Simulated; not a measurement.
# CoFe, PBE: a self-consistent calculation at fixed positions

Program: an electronic-structure code (development build), plane waves with its own PAW datasets. The cell is a known structure type with other elements put in, at an estimated volume. It was generated, and needn't be a real material.

## Input

Lengths are in Å, energies in eV and positions fractional. Keys for the starting density, mixing and convergence are left out.

```yaml
crystal:
  lattice:
    - [2.57759265, 0.0, 0.0]
    - [0.0, 2.57759265, 0.0]
    - [0.0, 0.0, 3.64526649]
  atoms:
    - { symbol: Co, position: [0.0, 0.0, 0.0], spin: 2.59, spin_axis: [-0.37138, 0.71183, 0.59613] }
    - { symbol: Fe, position: [0.5, 0.5, 0.5], spin: 3.46, spin_axis: [-0.66765, -0.65092, 0.36132] }
kpoints:
  mp_grid: { grid: [7, 7, 5], shift: [0.0, 0.0, 0.0] }
magnetization:
  noncollinear: true
  spin_orbit: false
scf:
  occupations: { method: gaussian, width: 0.2639 }
hamiltonian:
  pseudopotentials: { kind: paw }
  xc: pbe
basis:
  ecutwfc: 420
```

## Result

The moments were held by a constraint that the input above leaves out: spin_locking {"lock_directions": true}.

- Free energy: -9606.3042 eV per cell, -4803.1521 eV per atom (its zero depends on the PAW datasets)
- Energy extrapolated to zero smearing: -9606.2373 eV per cell
- Valence electrons: 33
- k-points at the start of the run: 30
- Spin: spinor wavefunctions
- Total spin moment of the cell: about (-1.6, -1.6, 0.9) μB

Electrons near each atom are the smooth valence density's integral over a sphere (radii in Å: Co 1.39, Fe 1.40). The spheres may overlap, only waves up to 11 Å⁻¹ are summed, and the values aren't ionic charges. The spin moments are the program's own, under a smooth weight round each atom that overlaps its neighbours', so an atom can show some of a neighbour's spin and they needn't add up to the total.

| Atom | Electrons | Spin moment (x, y, z), μB |
|---|---|---|
| Co 1 | 16.80 | -0.02, -0.02, 0.01 |
| Fe 2 | 15.82 | -1.57, -1.53, 0.85 |

Long-wave Fourier components of the smooth valence density, as its integral over the cell times exp(-iG·r), in electrons:

| h k l | d, Å | Re | Im |
|---|---|---|---|
| 0 0 1 | 3.645 | 1.16 | 0.00 |
| 0 1 0 | 2.578 | 1.20 | 0.00 |
| 1 0 0 | 2.578 | 1.20 | 0.00 |
| 0 1 1 | 2.105 | 18.7 | 0.00 |
| 0 1 -1 | 2.105 | 18.7 | 0.00 |
| 1 0 1 | 2.105 | 18.7 | 0.00 |
| 1 0 -1 | 2.105 | 18.7 | 0.00 |
| 0 0 2 | 1.823 | 16.3 | 0.00 |
| 1 1 0 | 1.823 | 16.3 | 0.00 |
| 1 -1 0 | 1.823 | 16.3 | 0.00 |
| 1 1 1 | 1.630 | 1.16 | 0.00 |
| 1 1 -1 | 1.630 | 1.16 | 0.00 |
| 1 -1 1 | 1.630 | 1.16 | 0.00 |
| 1 -1 -1 | 1.630 | 1.16 | 0.00 |
